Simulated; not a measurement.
# Dy2Te2, PBE +U: a self-consistent calculation at fixed positions

Program: an electronic-structure code (development build), plane waves with its own PAW datasets. The cell is a known structure type with other elements put in, at an estimated volume. It was generated, and needn't be a real material.

## Input

Lengths are in Å, energies in eV and positions fractional. Keys for the starting density, mixing and convergence are left out.

```yaml
crystal:
  lattice:
    - [6.51029904, 3.25514952, 3.25514952]
    - [3.25514952, 6.51029904, 3.25514952]
    - [3.25514952, 3.25514952, 6.51029904]
  symmetry: { detect: false, time_reversal: true }
  atoms:
    - { symbol: Dy, position: [0.0, 0.0, 0.0], spin: 4.0 }
    - { symbol: Dy, position: [0.5, 0.5, 0.5], spin: -4.0 }
    - { symbol: Te, position: [0.25, 0.25, 0.25] }
    - { symbol: Te, position: [0.75, 0.75, 0.75] }
kpoints:
  mp_grid: { grid: [5, 5, 5], shift: [0.0, 0.0, 0.0] }
magnetization:
  spin_polarized: true
scf:
  occupations: { method: fermi_dirac }
hamiltonian:
  pseudopotentials: { kind: paw }
  xc: pbe
  hubbard:
    projectors: all-electron-ortho-atomic
    sites: [{ species: Dy, l: f, u_eff: 4.02 }]
basis:
  ecutwfc: 420
```

## Result

- Free energy: -35175.8307 eV per cell, -8793.9577 eV per atom (its zero depends on the PAW datasets)
- Energy extrapolated to zero smearing: -35175.7899 eV per cell
- Valence electrons: 72
- k-points at the start of the run: 63
- Spin: collinear
- Total spin moment of the cell: about 0.0 μB

Electrons near each atom are the smooth valence density's integral over a sphere (radii in Å: Dy 1.40, Te 1.40). The spheres may overlap, only waves up to 11 Å⁻¹ are summed, and the values aren't ionic charges. The spin moments are the program's own, from other spheres that don't overlap.

| Atom | Electrons | Spin moment, μB |
|---|---|---|
| Dy 1 | 17.81 | 4.14 |
| Dy 2 | 17.81 | -4.14 |
| Te 3 | 14.24 | 0.00 |
| Te 4 | 14.24 | 0.00 |

Long-wave Fourier components of the smooth valence density, as its integral over the cell times exp(-iG·r), in electrons:

| h k l | d, Å | Re | Im |
|---|---|---|---|
| 2 2 2 | 3.759 | 6.66 | 0.00 |
| 0 1 1 | 3.759 | 6.67 | 0.00 |
| 1 1 0 | 3.759 | 6.66 | 0.00 |
| 1 0 1 | 3.759 | 6.67 | 0.00 |
| 1 1 2 | 3.255 | 47.0 | 0.00 |
| 1 2 1 | 3.255 | 47.0 | 0.00 |
| 2 1 1 | 3.255 | 47.0 | 0.00 |
| 3 3 2 | 2.302 | 34.8 | 0.00 |
| 2 3 3 | 2.302 | 34.8 | 0.00 |
| 3 2 3 | 2.302 | 34.8 | 0.00 |
| 0 1 -1 | 2.302 | 34.8 | 0.00 |
| 1 0 -1 | 2.302 | 34.8 | 0.00 |
| 1 -1 0 | 2.302 | 34.8 | 0.00 |
| 3 3 4 | 1.963 | 5.72 | 0.00 |

This state isn't known to be the ground state. An open f shell has many self-consistent states, and a run often ends in a higher one.
